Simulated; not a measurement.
# NiO2H2, B3LYP: a self-consistent calculation at fixed positions

Program: an electronic-structure code (development build), plane waves with its own PAW datasets. The cell is strained, with displaced atoms. It was generated, and needn't be a real material.

## Input

Lengths are in Å, energies in eV and positions fractional. Keys for the starting density, mixing and convergence are left out.

```yaml
crystal:
  lattice:
    - [3.15341, 0.08148, -0.051954]
    - [-1.506142, 2.744286, 0.061069]
    - [-0.076531, 0.059691, 4.846956]
  atoms:
    - { symbol: Ni, position: [0.991506, 0.9949, 0.995212], spin: 2.0 }
    - { symbol: O, position: [0.337085, 0.676574, 0.21924], spin: 0.0 }
    - { symbol: O, position: [0.684963, 0.359645, 0.795871], spin: 0.0 }
    - { symbol: H, position: [0.33649, 0.676461, 0.462827], spin: 0.0 }
    - { symbol: H, position: [0.687745, 0.32933, 0.547755], spin: 0.0 }
kpoints:
  mp_grid: { grid: [4, 4, 2], shift: [0, 0, 0] }
magnetization:
  spin_polarized: true
scf:
  occupations: { method: gaussian, width: 0.0154 }
hamiltonian:
  pseudopotentials: { kind: paw }
  xc: b3lyp
basis:
  ecutwfc: 420
```

## Result

The hybrid ran on the mesh above. Its free energy and density were then corrected to a 6×6×4 mesh, by adding the change that a BLYP run showed between the two meshes.

- Free energy: -7015.5929 eV per cell, -1403.1186 eV per atom (its zero depends on the PAW datasets)
- Valence electrons: 32
- k-points at the start of the run: 20
- Spin: collinear
- Total spin moment of the cell: about 2.0 μB

Electrons near each atom are the smooth valence density's integral over a sphere (radii in Å: Ni 1.38, O 0.95, H 0.66). The spheres may overlap, only waves up to 11 Å⁻¹ are summed, and the values aren't ionic charges. The spin moments are the program's own, from other spheres that don't overlap.

| Atom | Electrons | Spin moment, μB |
|---|---|---|
| Ni 1 | 17.47 | 1.69 |
| O 2 | 5.70 | 0.08 |
| O 3 | 5.71 | 0.09 |
| H 4 | 0.66 | 0.00 |
| H 5 | 0.62 | 0.00 |

Long-wave Fourier components of the smooth valence density, as its integral over the cell times exp(-iG·r), in electrons:

| h k l | d, Å | Re | Im |
|---|---|---|---|
| 0 0 1 | 4.844 | 17.0 | 0.37 |
| 1 0 0 | 2.803 | 8.67 | 0.99 |
| 0 1 0 | 2.782 | 7.95 | 0.95 |
| 1 -1 0 | 2.682 | 8.15 | 0.12 |
| 1 0 -1 | 2.444 | 18.4 | 0.13 |
| 0 1 1 | 2.440 | 17.8 | -0.12 |
| 0 0 2 | 2.422 | 5.82 | 1.33 |
| 1 0 1 | 2.409 | 4.82 | 1.85 |
| 1 -1 -1 | 2.388 | 5.03 | -0.77 |
| 0 1 -1 | 2.385 | 5.06 | 0.48 |
| 1 -1 1 | 2.306 | 17.4 | 0.53 |
| 0 1 2 | 1.851 | 13.9 | 0.00 |
| 1 0 -2 | 1.848 | 13.7 | 0.04 |
| 1 -1 -2 | 1.835 | 9.98 | -0.35 |

This state isn't known to be the ground state.
